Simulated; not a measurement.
# Mg2H4, a composed functional: a self-consistent calculation at fixed positions

Program: an electronic-structure code (development build), plane waves with its own PAW datasets. The cell is strained, with displaced atoms. It was generated, and needn't be a real material.

## Input

Lengths are in Å, energies in eV and positions fractional. Keys for the starting density, mixing and convergence are left out.

```yaml
crystal:
  lattice:
    - [4.511362, 0.004799, -0.001376]
    - [0.004799, 4.519629, 0.001436]
    - [-0.000911, 0.000951, 2.990471]
  atoms:
    - { symbol: Mg, position: [0.034169, 0.980898, 0.997038] }
    - { symbol: Mg, position: [0.515784, 0.530437, 0.497612] }
    - { symbol: H, position: [0.260503, 0.267142, 0.027308] }
    - { symbol: H, position: [0.150712, 0.819782, 0.464161] }
    - { symbol: H, position: [0.723558, 0.6658, 0.01456] }
    - { symbol: H, position: [0.804449, 0.177354, 0.552453] }
kpoints:
  mp_grid: { grid: [3, 3, 4], shift: [0, 0, 0] }
magnetization:
  spin_polarized: false
scf:
  occupations: { method: fermi_dirac }
hamiltonian:
  pseudopotentials: { kind: paw }
  xc:
    exchange: pbe
    correlation: pbe
    exx: { coeff: 0.434, omega: 0.136 }
basis:
  ecutwfc: 420
```

## Result

The hybrid ran on the mesh above. Its free energy and density were then corrected to a 4×4×6 mesh, by adding the change that a PBE run showed between the two meshes.

- Free energy: -3912.9953 eV per cell, -652.1659 eV per atom (its zero depends on the PAW datasets)
- Valence electrons: 24
- k-points at the start of the run: 19
- Spin: not polarised

Electrons near each atom are the smooth valence density's integral over a sphere (radii in Å: Mg 1.40, H 0.66). The spheres may overlap, only waves up to 11 Å⁻¹ are summed, and the values aren't ionic charges.

| Atom | Electrons |
|---|---|
| Mg 1 | 9.35 |
| Mg 2 | 8.93 |
| H 3 | 0.70 |
| H 4 | 0.75 |
| H 5 | 0.71 |
| H 6 | 0.68 |

Long-wave Fourier components of the smooth valence density, as its integral over the cell times exp(-iG·r), in electrons:

| h k l | d, Å | Re | Im |
|---|---|---|---|
| 0 1 0 | 4.520 | 0.37 | 2.32 |
| 1 0 0 | 4.511 | 0.54 | -0.81 |
| 1 1 0 | 3.196 | 14.3 | -2.92 |
| 1 -1 0 | 3.189 | 14.7 | -2.11 |
| 0 0 1 | 2.990 | 0.06 | -0.12 |
| 0 1 1 | 2.495 | 12.1 | -0.30 |
| 1 0 -1 | 2.493 | 12.4 | -2.30 |
| 0 1 -1 | 2.493 | 11.5 | -0.91 |
| 1 0 1 | 2.492 | 11.6 | -1.84 |
| 0 2 0 | 2.260 | 10.1 | -1.25 |
| 2 0 0 | 2.256 | 9.89 | -4.22 |
| 1 1 1 | 2.184 | -1.97 | 0.93 |
| 1 1 -1 | 2.184 | -1.90 | 0.49 |
| 1 -1 -1 | 2.183 | 1.76 | -2.41 |

This state isn't known to be the ground state.
